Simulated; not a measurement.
# Cd5Tm, r2SCAN +U: a self-consistent calculation at fixed positions

Program: an electronic-structure code (development build), plane waves with its own PAW datasets. The cell is a known structure type with other elements put in, then strained and with its atoms displaced. It was generated, and needn't be a real material.

## Input

Lengths are in Å, energies in eV and positions fractional. Keys for the starting density, mixing and convergence are left out.

```yaml
crystal:
  lattice:
    - [3.021392, 5.429849, 0.105525]
    - [-2.854355, 5.33341, -0.067384]
    - [0.137259, 0.01748, 4.921507]
  atoms:
    - { symbol: Cd, position: [0.330167, 0.321563, 0.991096] }
    - { symbol: Cd, position: [0.669974, 0.665548, 0.982893] }
    - { symbol: Tm, position: [0.003585, 0.98895, 0.984611] }
    - { symbol: Cd, position: [0.517216, 0.486682, 0.491168] }
    - { symbol: Cd, position: [0.497688, 0.01708, 0.514017] }
    - { symbol: Cd, position: [0.999422, 0.518926, 0.499748] }
kpoints:
  mp_grid: { grid: [4, 4, 4], shift: [0.5, 0.0, 0.5] }
magnetization:
  spin_polarized: false
scf:
  occupations: { method: fermi_dirac }
hamiltonian:
  pseudopotentials: { kind: paw }
  xc: r2scan
  hubbard:
    projectors: all-electron-ortho-atomic
    sites: [{ species: Tm, l: f, u_eff: 4.32 }]
basis:
  ecutwfc: 500
```

## Result

- Free energy: -54262.3902 eV per cell, -9043.7317 eV per atom (its zero depends on the PAW datasets)
- Energy extrapolated to zero smearing: -54262.2830 eV per cell
- Valence electrons: 123
- k-points at the start of the run: 32
- Spin: not polarised

Electrons near each atom are the smooth valence density's integral over a sphere (radii in Å: Cd 1.40, Tm 1.40). The spheres may overlap, only waves up to 11 Å⁻¹ are summed, and the values aren't ionic charges.

| Atom | Electrons |
|---|---|
| Cd 1 | 18.75 |
| Cd 2 | 18.73 |
| Tm 3 | 20.70 |
| Cd 4 | 18.72 |
| Cd 5 | 18.77 |
| Cd 6 | 18.75 |

Eigenvalues of the Hubbard occupation matrices (for one spin):

- Tm 3 4f: 0.41 1.00 1.00 1.00 1.00 1.00 1.00

Long-wave Fourier components of the smooth valence density, as its integral over the cell times exp(-iG·r), in electrons:

| h k l | d, Å | Re | Im |
|---|---|---|---|
| 1 1 0 | 5.380 | -16.4 | 3.37 |
| 1 0 0 | 5.220 | -14.2 | 1.25 |
| 0 1 0 | 5.083 | -13.7 | -0.53 |
| 0 0 1 | 4.915 | 2.22 | 5.16 |
| 1 0 1 | 3.678 | 17.2 | -1.94 |
| 1 1 1 | 3.639 | 16.2 | -4.34 |
| 0 1 -1 | 3.619 | 18.7 | -1.01 |
| 1 1 -1 | 3.618 | 15.2 | -0.77 |
| 1 0 -1 | 3.487 | 17.8 | -1.84 |
| 0 1 1 | 3.454 | 17.0 | 4.21 |
| 2 1 0 | 3.104 | 29.8 | 3.79 |
| 1 2 0 | 3.018 | 28.9 | 2.76 |
| 1 -1 0 | 2.933 | 28.6 | -8.29 |
| 2 2 0 | 2.690 | 41.4 | -5.15 |

This state isn't known to be the ground state.
